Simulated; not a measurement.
# Si2, a composed functional: a self-consistent calculation at fixed positions

Program: an electronic-structure code (development build), plane waves with its own PAW datasets. The cell is a known structure type with other elements put in, at an estimated volume. It was generated, and needn't be a real material.

## Input

Lengths are in Å, energies in eV and positions fractional. Keys for the starting density, mixing and convergence are left out.

```yaml
crystal:
  lattice:
    - [2.964001, 0.0, 0.0]
    - [-1.482001, 2.566903, 0.0]
    - [0.0, 0.0, 4.686431]
  atoms:
    - { symbol: Si, position: [0.33333, 0.66667, 0.25] }
    - { symbol: Si, position: [0.66666, 0.33333, 0.75] }
kpoints:
  mp_grid: { grid: [7, 7, 4], shift: [0.0, 0.0, 0.5] }
magnetization:
  spin_polarized: false
scf:
  occupations: { method: fermi_dirac, width: 0.0137 }
  lower_state_search: "off"
hamiltonian:
  pseudopotentials: { kind: paw }
  xc: { exchange: r2scan, correlation: pbesol }
basis:
  ecutwfc: 500
```

## Result

- Free energy: -1280.2122 eV per cell, -640.1061 eV per atom (its zero depends on the PAW datasets)
- Energy extrapolated to zero smearing: -1280.2117 eV per cell
- Valence electrons: 8
- k-points at the start of the run: 16
- Spin: not polarised

Electrons near each atom are the smooth valence density's integral over a sphere (radii in Å: Si 1.40). The spheres may overlap, only waves up to 11 Å⁻¹ are summed, and the values aren't ionic charges.

| Atom | Electrons |
|---|---|
| Si 1 | 2.99 |
| Si 2 | 2.99 |

Long-wave Fourier components of the smooth valence density, as its integral over the cell times exp(-iG·r), in electrons:

| h k l | d, Å | Re | Im |
|---|---|---|---|
| 0 1 0 | 2.567 | -0.53 | 0.00 |
| 1 0 0 | 2.567 | -0.53 | 0.00 |
| 1 -1 0 | 2.567 | -0.53 | 0.00 |
| 0 0 2 | 2.343 | -0.58 | 0.00 |
| 0 1 1 | 2.251 | 0.36 | 0.00 |
| 0 1 -1 | 2.251 | -0.36 | 0.00 |
| 1 0 1 | 2.251 | -0.36 | 0.00 |
| 1 0 -1 | 2.251 | 0.36 | 0.00 |
| 1 -1 1 | 2.251 | 0.36 | 0.00 |
| 1 -1 -1 | 2.251 | -0.36 | 0.00 |
| 0 1 2 | 1.731 | -0.15 | 0.00 |
| 0 1 -2 | 1.731 | -0.15 | 0.00 |
| 1 -1 2 | 1.731 | -0.15 | 0.00 |
| 1 -1 -2 | 1.731 | -0.15 | 0.00 |

This state isn't known to be the ground state.
